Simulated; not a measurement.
# IrSe, r2SCANh: a self-consistent calculation at fixed positions

Program: an electronic-structure code (development build), plane waves with its own PAW datasets. The cell is a known structure type with other elements put in, at an estimated volume. It was generated, and needn't be a real material.

## Input

Lengths are in Å, energies in eV and positions fractional. Keys for the starting density, mixing and convergence are left out.

```yaml
crystal:
  lattice:
    - [0.0, 2.684434, 2.684434]
    - [2.684434, 0.0, 2.684434]
    - [2.684434, 2.684434, 0.0]
  atoms:
    - { symbol: Ir, position: [0.0, 0.0, 0.0], spin: 1.0 }
    - { symbol: Se, position: [0.5, 0.5, 0.5] }
kpoints:
  mp_grid: { grid: [4, 4, 4], shift: [0, 0, 0] }
magnetization:
  spin_polarized: true
scf:
  occupations: { method: gaussian, width: 0.1259 }
hamiltonian:
  pseudopotentials: { kind: paw }
  xc: r2scanh
basis:
  ecutwfc: 500
```

## Result

The hybrid ran on the mesh above. Its free energy and density were then corrected to a 6×6×6 mesh, by adding the change that an r2SCAN run showed between the two meshes.

- Free energy: -17423.9276 eV per cell, -8711.9638 eV per atom (its zero depends on the PAW datasets)
- Valence electrons: 33
- k-points at the start of the run: 8
- Spin: collinear
- Total spin moment of the cell: about 0.0 μB

Electrons near each atom are the smooth valence density's integral over a sphere (radii in Å: Ir 1.40, Se 1.40). The spheres may overlap, only waves up to 11 Å⁻¹ are summed, and the values aren't ionic charges. The spin moments are the program's own, from other spheres that don't overlap.

| Atom | Electrons | Spin moment, μB |
|---|---|---|
| Ir 1 | 15.82 | -0.10 |
| Se 2 | 15.10 | 0.01 |

Long-wave Fourier components of the smooth valence density, as its integral over the cell times exp(-iG·r), in electrons:

| h k l | d, Å | Re | Im |
|---|---|---|---|
| 0 0 1 | 3.100 | -0.74 | 0.00 |
| 0 1 0 | 3.100 | -0.74 | 0.00 |
| 1 0 0 | 3.100 | -0.74 | 0.00 |
| 1 1 1 | 3.100 | -0.74 | 0.00 |
| 0 1 1 | 2.684 | 18.8 | 0.00 |
| 1 0 1 | 2.684 | 18.8 | 0.00 |
| 1 1 0 | 2.684 | 18.8 | 0.00 |
| 1 2 1 | 1.898 | 12.6 | 0.00 |
| 2 1 1 | 1.898 | 12.6 | 0.00 |
| 0 1 -1 | 1.898 | 12.6 | 0.00 |
| 1 0 -1 | 1.898 | 12.6 | 0.00 |
| 1 1 2 | 1.898 | 12.6 | 0.00 |
| 1 -1 0 | 1.898 | 12.6 | 0.00 |
| 0 1 2 | 1.619 | -2.59 | 0.00 |

This state isn't known to be the ground state.
